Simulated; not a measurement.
# LaNi9Mg2, PBE: a self-consistent calculation at fixed positions

Program: an electronic-structure code (development build), plane waves with its own PAW datasets. The cell is strained, with displaced atoms. It was generated, and needn't be a real material.

## Input

Lengths are in Å, energies in eV and positions fractional. Keys for the starting density, mixing and convergence are left out.

```yaml
crystal:
  lattice:
    - [4.907328, 0.105316, 0.072758]
    - [-2.362458, 4.260971, -0.016148]
    - [0.056787, -2.837994, 7.952039]
  atoms:
    - { symbol: La, position: [0.970319, 0.006396, 0.000775] }
    - { symbol: Ni, position: [0.596517, 0.07536, 0.517615] }
    - { symbol: Ni, position: [0.63585, 0.321626, 0.990088] }
    - { symbol: Ni, position: [0.267597, 0.6473, 0.986939] }
    - { symbol: Ni, position: [0.576488, 0.689494, 0.278381] }
    - { symbol: Ni, position: [0.618952, 0.188696, 0.249797] }
    - { symbol: Ni, position: [0.073824, 0.669334, 0.245798] }
    - { symbol: Ni, position: [0.337538, 0.272116, 0.745038] }
    - { symbol: Ni, position: [0.907409, 0.299446, 0.76518] }
    - { symbol: Ni, position: [0.397987, 0.825489, 0.72668] }
    - { symbol: Mg, position: [0.1653, 0.236749, 0.435307] }
    - { symbol: Mg, position: [0.822419, 0.686127, 0.558558] }
kpoints:
  mp_grid: { grid: [4, 5, 3], shift: [0.0, 0.0, 0.5] }
magnetization:
  spin_polarized: false
scf:
  occupations: { method: fermi_dirac }
  lower_state_search: "off"
hamiltonian:
  pseudopotentials: { kind: paw }
  xc: pbe
basis:
  ecutwfc: 420
```

## Result

- Free energy: -62656.5171 eV per cell, -5221.3764 eV per atom (its zero depends on the PAW datasets)
- Energy extrapolated to zero smearing: -62656.2576 eV per cell
- Valence electrons: 193
- k-points at the start of the run: 31
- Spin: not polarised

Electrons near each atom are the smooth valence density's integral over a sphere (radii in Å: La 1.40, Ni 1.38, Mg 1.40). The spheres may overlap, only waves up to 11 Å⁻¹ are summed, and the values aren't ionic charges.

| Atom | Electrons |
|---|---|
| La 1 | 8.36 |
| Ni 2 | 17.89 |
| Ni 3 | 17.85 |
| Ni 4 | 17.89 |
| Ni 5 | 17.76 |
| Ni 6 | 17.78 |
| Ni 7 | 17.74 |
| Ni 8 | 17.96 |
| Ni 9 | 18.11 |
| Ni 10 | 17.76 |
| Mg 11 | 9.08 |
| Mg 12 | 9.11 |

Long-wave Fourier components of the smooth valence density, as its integral over the cell times exp(-iG·r), in electrons:

| h k l | d, Å | Re | Im |
|---|---|---|---|
| 0 0 1 | 7.963 | 5.29 | 4.01 |
| 1 0 0 | 4.294 | -29.5 | 3.45 |
| 0 1 -1 | 4.236 | -46.1 | -5.93 |
| 1 -1 0 | 4.109 | -40.5 | 2.32 |
| 0 1 0 | 4.066 | -5.75 | -12.1 |
| 1 0 -1 | 4.041 | -12.7 | -11.4 |
| 0 0 2 | 3.981 | -27.0 | 3.45 |
| 1 -1 1 | 3.977 | -21.7 | -3.98 |
| 1 0 1 | 3.563 | 22.7 | -9.21 |
| 0 1 -2 | 3.481 | -2.15 | 2.28 |
| 1 -1 -1 | 3.395 | 1.61 | -3.35 |
| 0 1 1 | 3.214 | 1.35 | 6.32 |
| 1 -1 2 | 3.182 | -1.90 | 1.27 |
| 1 0 -2 | 3.166 | -1.14 | 6.36 |

This state isn't known to be the ground state.
